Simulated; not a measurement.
# HfHg, a composed functional: a self-consistent calculation at fixed positions

Program: an electronic-structure code (development build), plane waves with its own PAW datasets. The cell is a known structure type with other elements put in, at an estimated volume. It was generated, and needn't be a real material.

## Input

Lengths are in Å, energies in eV and positions fractional. Keys for the starting density, mixing and convergence are left out.

```yaml
crystal:
  lattice:
    - [3.542272, 0.0, 0.0]
    - [0.0, 3.542272, 0.0]
    - [0.0, 0.0, 3.542272]
  atoms:
    - { symbol: Hf, position: [0.5, 0.5, 0.5] }
    - { symbol: Hg, position: [0.0, 0.0, 0.0] }
kpoints:
  mp_grid: { grid: [3, 3, 3], shift: [0, 0, 0] }
magnetization:
  spin_polarized: false
scf:
  occupations: { method: fermi_dirac }
hamiltonian:
  pseudopotentials: { kind: paw }
  xc:
    exchange: pbe
    correlation: pbe
    exx: { coeff: 0.321, omega: 0.153 }
basis:
  ecutwfc: 420
```

## Result

The hybrid ran on the mesh above. Its free energy and density were then corrected to a 5×5×5 mesh, by adding the change that a PBE run showed between the two meshes.

- Free energy: -29539.4758 eV per cell, -14769.7379 eV per atom (its zero depends on the PAW datasets)
- Valence electrons: 46
- k-points at the start of the run: 4
- Spin: not polarised

Electrons near each atom are the smooth valence density's integral over a sphere (radii in Å: Hf 1.40, Hg 1.40). The spheres may overlap, only waves up to 11 Å⁻¹ are summed, and the values aren't ionic charges.

| Atom | Electrons |
|---|---|
| Hf 1 | 23.70 |
| Hg 2 | 18.76 |

Long-wave Fourier components of the smooth valence density, as its integral over the cell times exp(-iG·r), in electrons:

| h k l | d, Å | Re | Im |
|---|---|---|---|
| 0 0 1 | 3.542 | -4.91 | 0.00 |
| 0 1 0 | 3.542 | -4.91 | 0.00 |
| 1 0 0 | 3.542 | -4.91 | 0.00 |
| 0 1 1 | 2.505 | 25.5 | 0.00 |
| 0 1 -1 | 2.505 | 25.5 | 0.00 |
| 1 0 1 | 2.505 | 25.5 | 0.00 |
| 1 0 -1 | 2.505 | 25.5 | 0.00 |
| 1 1 0 | 2.505 | 25.5 | 0.00 |
| 1 -1 0 | 2.505 | 25.5 | 0.00 |
| 1 1 1 | 2.045 | -4.50 | 0.00 |
| 1 1 -1 | 2.045 | -4.50 | 0.00 |
| 1 -1 1 | 2.045 | -4.50 | 0.00 |
| 1 -1 -1 | 2.045 | -4.50 | 0.00 |
| 0 0 2 | 1.771 | 16.7 | 0.00 |

This state isn't known to be the ground state.
